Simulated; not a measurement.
# Ba2S2Cl2, a composed functional: a self-consistent calculation at fixed positions

Program: an electronic-structure code (development build), plane waves with its own PAW datasets. The cell is a known structure type with other elements put in, then strained and with its atoms displaced. It was generated, and needn't be a real material.

## Input

Lengths are in Å, energies in eV and positions fractional. Keys for the starting density, mixing and convergence are left out.

```yaml
crystal:
  lattice:
    - [4.643571, -0.11239, 0.069215]
    - [-0.11239, 4.567247, -0.107619]
    - [0.118412, -0.184113, 7.753219]
  atoms:
    - { symbol: Ba, position: [0.255271, 0.254794, 0.173862] }
    - { symbol: Ba, position: [0.752313, 0.750364, 0.834038] }
    - { symbol: S, position: [0.261197, 0.256604, 0.646455] }
    - { symbol: S, position: [0.746583, 0.765626, 0.3483] }
    - { symbol: Cl, position: [0.754107, 0.23567, 0.997483] }
    - { symbol: Cl, position: [0.243134, 0.745965, 0.005807] }
kpoints:
  mp_grid: { grid: [4, 4, 3], shift: [0.0, 0.0, 0.5] }
magnetization:
  spin_polarized: false
scf:
  occupations: { method: fermi_dirac, width: 0.0817 }
  lower_state_search: "off"
hamiltonian:
  pseudopotentials: { kind: paw }
  xc:
    exchange: { pbe: { weight: 1.0, kappa: 0.728, mu: 0.1287 } }
    correlation: { pbe: { weight: 1.0, beta: 0.042 } }
basis:
  ecutwfc: 420
```

## Result

- Free energy: -15643.1194 eV per cell, -2607.1866 eV per atom (its zero depends on the PAW datasets)
- Energy extrapolated to zero smearing: -15643.0076 eV per cell
- Valence electrons: 46
- k-points at the start of the run: 26
- Spin: not polarised

Electrons near each atom are the smooth valence density's integral over a sphere (radii in Å: Ba 1.40, S 1.32, Cl 1.28). The spheres may overlap, only waves up to 11 Å⁻¹ are summed, and the values aren't ionic charges.

| Atom | Electrons |
|---|---|
| Ba 1 | 7.55 |
| Ba 2 | 7.57 |
| S 3 | 4.96 |
| S 4 | 4.96 |
| Cl 5 | 6.49 |
| Cl 6 | 6.48 |

Long-wave Fourier components of the smooth valence density, as its integral over the cell times exp(-iG·r), in electrons:

| h k l | d, Å | Re | Im |
|---|---|---|---|
| 0 0 1 | 7.744 | 14.1 | -0.43 |
| 1 0 0 | 4.638 | -0.16 | 0.02 |
| 0 1 0 | 4.559 | 0.42 | 0.01 |
| 1 0 1 | 4.030 | -2.79 | 0.40 |
| 0 1 -1 | 4.011 | 2.91 | 0.64 |
| 1 0 -1 | 3.930 | 3.64 | 0.26 |
| 0 0 2 | 3.872 | 1.79 | 0.01 |
| 0 1 1 | 3.852 | -2.45 | 0.08 |
| 1 -1 0 | 3.332 | 6.22 | 0.61 |
| 1 1 0 | 3.176 | -5.58 | 1.34 |
| 1 -1 1 | 3.123 | -6.68 | 0.15 |
| 0 1 -2 | 3.021 | 10.7 | -0.32 |
| 1 0 2 | 3.015 | -10.9 | 0.39 |
| 1 -1 -1 | 3.002 | -7.05 | 0.24 |

This state isn't known to be the ground state.
